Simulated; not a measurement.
# LuS, r2SCAN: a self-consistent calculation at fixed positions

Program: an electronic-structure code (development build), plane waves with its own PAW datasets. The cell is a known structure type with other elements put in, at an estimated volume. It was generated, and needn't be a real material.

## Input

Lengths are in Å, energies in eV and positions fractional. Keys for the starting density, mixing and convergence are left out.

```yaml
crystal:
  lattice:
    - [0.0, 2.732473, 2.732473]
    - [2.732473, 0.0, 2.732473]
    - [2.732473, 2.732473, 0.0]
  atoms:
    - { symbol: Lu, position: [0.0, 0.0, 0.0] }
    - { symbol: S, position: [0.5, 0.5, 0.5] }
kpoints:
  mp_grid: { grid: [6, 6, 6], shift: [0.0, 0.0, 0.0] }
magnetization:
  spin_polarized: false
scf:
  occupations: { method: gaussian, width: 0.0504 }
  lower_state_search: "off"
hamiltonian:
  pseudopotentials: { kind: paw }
  xc: r2scan
basis:
  ecutwfc: 500
```

## Result

- Free energy: -15653.6594 eV per cell, -7826.8297 eV per atom (its zero depends on the PAW datasets)
- Energy extrapolated to zero smearing: -15653.6590 eV per cell
- Valence electrons: 31
- k-points at the start of the run: 16
- Spin: not polarised

Electrons near each atom are the smooth valence density's integral over a sphere (radii in Å: Lu 1.40, S 1.32). The spheres may overlap, only waves up to 11 Å⁻¹ are summed, and the values aren't ionic charges.

| Atom | Electrons |
|---|---|
| Lu 1 | 22.94 |
| S 2 | 5.54 |

Long-wave Fourier components of the smooth valence density, as its integral over the cell times exp(-iG·r), in electrons:

| h k l | d, Å | Re | Im |
|---|---|---|---|
| 0 0 1 | 3.155 | 14.8 | 0.00 |
| 0 1 0 | 3.155 | 14.8 | 0.00 |
| 1 0 0 | 3.155 | 14.8 | 0.00 |
| 1 1 1 | 3.155 | 14.8 | 0.00 |
| 0 1 1 | 2.732 | 18.4 | 0.00 |
| 1 0 1 | 2.732 | 18.4 | 0.00 |
| 1 1 0 | 2.732 | 18.4 | 0.00 |
| 0 1 -1 | 1.932 | 12.8 | 0.00 |
| 1 0 -1 | 1.932 | 12.8 | 0.00 |
| 1 1 2 | 1.932 | 12.8 | 0.00 |
| 1 2 1 | 1.932 | 12.8 | 0.00 |
| 1 -1 0 | 1.932 | 12.8 | 0.00 |
| 2 1 1 | 1.932 | 12.8 | 0.00 |
| 0 1 2 | 1.648 | 9.82 | 0.00 |

This state isn't known to be the ground state.
